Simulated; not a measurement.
# K4Fe3O8Cl, r2SCAN: a self-consistent calculation at fixed positions

Program: an electronic-structure code (development build), plane waves with its own PAW datasets. The cell is a known structure type with other elements put in, at an estimated volume. It was generated, and needn't be a real material.

## Input

Lengths are in Å, energies in eV and positions fractional. Keys for the starting density, mixing and convergence are left out.

```yaml
crystal:
  lattice:
    - [4.091913, 0.0, 0.0]
    - [0.0, 4.091913, 0.0]
    - [0.0, 0.0, 15.981424]
  atoms:
    - { symbol: K, position: [0.0, 0.0, 0.0] }
    - { symbol: K, position: [0.0, 0.0, 0.237] }
    - { symbol: K, position: [0.0, 0.0, 0.501] }
    - { symbol: K, position: [0.0, 0.0, 0.745] }
    - { symbol: Fe, position: [0.5, 0.5, 0.363] }
    - { symbol: Fe, position: [0.5, 0.5, 0.619] }
    - { symbol: Fe, position: [0.5, 0.5, 0.87] }
    - { symbol: O, position: [0.5, 0.0, 0.339] }
    - { symbol: O, position: [0.0, 0.5, 0.339] }
    - { symbol: O, position: [0.5, 0.5, 0.478] }
    - { symbol: O, position: [0.5, 0.0, 0.607] }
    - { symbol: O, position: [0.0, 0.5, 0.607] }
    - { symbol: O, position: [0.5, 0.5, 0.747] }
    - { symbol: O, position: [0.5, 0.0, 0.915] }
    - { symbol: O, position: [0.0, 0.5, 0.915] }
    - { symbol: Cl, position: [0.5, 0.5, 0.121] }
kpoints:
  mp_grid: { grid: [5, 5, 2], shift: [0.0, 0.0, 0.5] }
magnetization:
  spin_polarized: false
scf:
  occupations: { method: fermi_dirac, width: 0.0154 }
  lower_state_search: "off"
hamiltonian:
  pseudopotentials: { kind: paw }
  xc: r2scan
basis:
  ecutwfc: 500
```

## Result

- Free energy: -25251.6248 eV per cell, -1578.2265 eV per atom (its zero depends on the PAW datasets)
- Energy extrapolated to zero smearing: -25251.5991 eV per cell
- Valence electrons: 139
- k-points at the start of the run: 6
- Spin: not polarised

Electrons near each atom are the smooth valence density's integral over a sphere (radii in Å: K 1.40, Fe 1.40, O 0.95, Cl 1.28). The spheres may overlap, only waves up to 11 Å⁻¹ are summed, and the values aren't ionic charges.

| Atom | Electrons |
|---|---|
| K 1 | 7.96 |
| K 2 | 7.88 |
| K 3 | 7.88 |
| K 4 | 7.83 |
| Fe 5 | 15.66 |
| Fe 6 | 15.51 |
| Fe 7 | 15.24 |
| O 8 | 5.48 |
| O 9 | 5.48 |
| O 10 | 5.50 |
| O 11 | 5.50 |
| O 12 | 5.50 |
| O 13 | 5.53 |
| O 14 | 5.46 |
| O 15 | 5.46 |
| Cl 16 | 6.17 |

Long-wave Fourier components of the smooth valence density, as its integral over the cell times exp(-iG·r), in electrons:

| h k l | d, Å | Re | Im |
|---|---|---|---|
| 0 0 1 | 15.981 | -17.0 | 14.1 |
| 0 0 2 | 7.991 | 1.38 | 17.1 |
| 0 0 3 | 5.327 | 15.6 | 20.0 |
| 0 1 0 | 4.092 | -28.3 | 0.00 |
| 1 0 0 | 4.092 | -28.3 | 0.00 |
| 0 0 4 | 3.995 | -29.3 | -5.92 |
| 0 1 1 | 3.964 | 10.8 | -9.34 |
| 0 1 -1 | 3.964 | 10.8 | 9.34 |
| 1 0 1 | 3.964 | 10.8 | -9.34 |
| 1 0 -1 | 3.964 | 10.8 | 9.34 |
| 0 1 2 | 3.642 | 1.85 | -10.2 |
| 0 1 -2 | 3.642 | 1.85 | 10.2 |
| 1 0 2 | 3.642 | 1.85 | -10.2 |
| 1 0 -2 | 3.642 | 1.85 | 10.2 |

This state isn't known to be the ground state.
